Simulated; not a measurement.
# O8Cd4In2, r2SCAN: a self-consistent calculation at fixed positions

Program: an electronic-structure code (development build), plane waves with its own PAW datasets. The cell is disordered. It was generated, and needn't be a real material.

## Input

Lengths are in Å, energies in eV and positions fractional. Keys for the starting density, mixing and convergence are left out.

```yaml
crystal:
  lattice:
    - [5.729433, -0.605109, -0.347392]
    - [0.376336, 6.029491, -0.833313]
    - [2.015046, 0.863559, 4.785728]
  atoms:
    - { symbol: O, position: [0.47691, 0.812208, 0.476121] }
    - { symbol: O, position: [0.394819, 0.380136, 0.087056] }
    - { symbol: O, position: [0.582409, 0.635578, 0.882315] }
    - { symbol: O, position: [0.658305, 0.78093, 0.136736] }
    - { symbol: Cd, position: [0.996846, 0.325127, 0.365048] }
    - { symbol: Cd, position: [0.810559, 0.347421, 0.939027] }
    - { symbol: Cd, position: [0.070601, 0.704083, 0.59887] }
    - { symbol: Cd, position: [0.230881, 0.116813, 0.704289] }
    - { symbol: In, position: [0.696277, 0.987742, 0.695147] }
    - { symbol: In, position: [0.332015, 0.005014, 0.177276] }
    - { symbol: O, position: [0.424819, 0.573946, 0.31789] }
    - { symbol: O, position: [0.984048, 0.824408, 0.02641] }
    - { symbol: O, position: [0.308391, 0.475567, 0.763607] }
    - { symbol: O, position: [0.268633, 0.698429, 0.971715] }
kpoints:
  mp_grid: { grid: [4, 3, 4], shift: [0.0, 0.5, 0.0] }
magnetization:
  spin_polarized: false
scf:
  occupations: { method: fermi_dirac }
  lower_state_search: "off"
hamiltonian:
  pseudopotentials: { kind: paw }
  xc: r2scan
basis:
  ecutwfc: 500
```

## Result

- Free energy: -48813.1074 eV per cell, -3486.6505 eV per atom (its zero depends on the PAW datasets)
- Energy extrapolated to zero smearing: -48813.0276 eV per cell
- Valence electrons: 154
- k-points at the start of the run: 26
- Spin: not polarised

Electrons near each atom are the smooth valence density's integral over a sphere (radii in Å: O 0.95, Cd 1.40, In 1.40). The spheres may overlap, only waves up to 11 Å⁻¹ are summed, and the values aren't ionic charges.

| Atom | Electrons |
|---|---|
| O 1 | 5.60 |
| O 2 | 5.52 |
| O 3 | 5.50 |
| O 4 | 5.43 |
| Cd 5 | 18.87 |
| Cd 6 | 18.84 |
| Cd 7 | 18.93 |
| Cd 8 | 18.90 |
| In 9 | 11.61 |
| In 10 | 11.63 |
| O 11 | 5.43 |
| O 12 | 5.49 |
| O 13 | 5.45 |
| O 14 | 5.48 |

Long-wave Fourier components of the smooth valence density, as its integral over the cell times exp(-iG·r), in electrons:

| h k l | d, Å | Re | Im |
|---|---|---|---|
| 0 1 0 | 6.077 | -2.47 | -2.08 |
| 1 0 0 | 5.482 | 13.5 | -16.8 |
| 0 0 1 | 4.994 | 2.33 | 16.8 |
| 1 0 1 | 4.443 | -14.6 | 21.0 |
| 1 -1 0 | 4.189 | -13.9 | 4.25 |
| 0 1 1 | 4.010 | -9.50 | 2.26 |
| 1 1 0 | 3.962 | -4.57 | -19.9 |
| 0 1 -1 | 3.722 | -4.38 | -13.4 |
| 1 1 1 | 3.625 | -1.21 | -4.52 |
| 1 -1 1 | 3.550 | 16.7 | -7.31 |
| 1 0 -1 | 3.226 | -15.5 | 9.74 |
| 0 2 0 | 3.039 | -14.1 | 7.12 |
| 1 -1 -1 | 2.951 | -7.42 | -12.2 |
| 2 0 1 | 2.798 | -6.18 | -8.39 |

This state isn't known to be the ground state.
